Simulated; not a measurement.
# Cu2CaS2, r2SCANh: a self-consistent calculation at fixed positions

Program: an electronic-structure code (development build), plane waves with its own PAW datasets. The cell is strained, with displaced atoms. It was generated, and needn't be a real material.

## Input

Lengths are in Å, energies in eV and positions fractional. Keys for the starting density, mixing and convergence are left out.

```yaml
crystal:
  lattice:
    - [2.04234, 3.418813, -0.042891]
    - [-1.895619, 3.334103, -0.015575]
    - [-0.045224, -0.055885, 6.568481]
  atoms:
    - { symbol: Cu, position: [0.386101, 0.334167, 0.368602], spin: 1.0 }
    - { symbol: Cu, position: [0.65617, 0.66789, 0.632533], spin: 1.0 }
    - { symbol: Ca, position: [0.007518, 0.953448, 0.977579], spin: 0.0 }
    - { symbol: S, position: [0.322159, 0.346397, 0.726756], spin: 0.0 }
    - { symbol: S, position: [0.674368, 0.651781, 0.266032], spin: 0.0 }
kpoints:
  mp_grid: { grid: [3, 3, 2], shift: [0, 0, 0] }
magnetization:
  spin_polarized: true
scf:
  occupations: { method: fermi_dirac }
hamiltonian:
  pseudopotentials: { kind: paw }
  xc: r2scanh
basis:
  ecutwfc: 500
```

## Result

The hybrid ran on the mesh above. Its free energy and density were then corrected to a 5×5×3 mesh, by adding the change that an r2SCAN run showed between the two meshes.

- Free energy: -16899.1467 eV per cell, -3379.8293 eV per atom (its zero depends on the PAW datasets)
- Valence electrons: 60
- k-points at the start of the run: 10
- Spin: collinear, with every site's spin moment under 0.01 μB

Electrons near each atom are the smooth valence density's integral over a sphere (radii in Å: Cu 1.40, Ca 1.40, S 1.32). The spheres may overlap, only waves up to 11 Å⁻¹ are summed, and the values aren't ionic charges.

| Atom | Electrons |
|---|---|
| Cu 1 | 18.80 |
| Cu 2 | 18.76 |
| Ca 3 | 8.47 |
| S 4 | 5.58 |
| S 5 | 5.55 |

Long-wave Fourier components of the smooth valence density, as its integral over the cell times exp(-iG·r), in electrons:

| h k l | d, Å | Re | Im |
|---|---|---|---|
| 0 0 1 | 6.567 | -16.9 | 1.21 |
| 1 0 0 | 3.465 | -17.0 | 2.38 |
| 1 1 0 | 3.374 | -6.77 | 2.81 |
| 0 1 0 | 3.337 | -13.0 | 1.86 |
| 0 0 2 | 3.284 | -2.90 | 1.45 |
| 1 0 -1 | 3.090 | 30.3 | -4.85 |
| 1 0 1 | 3.039 | 7.60 | 1.12 |
| 1 1 -1 | 3.022 | -3.46 | 2.49 |
| 1 1 1 | 2.981 | 27.2 | -1.88 |
| 0 1 1 | 2.979 | 0.80 | 2.55 |
| 0 1 -1 | 2.972 | 30.0 | 0.84 |
| 1 0 -2 | 2.408 | -11.5 | 0.72 |
| 1 1 -2 | 2.373 | 30.2 | -3.54 |
| 1 0 2 | 2.360 | 25.6 | -1.81 |

This state isn't known to be the ground state.
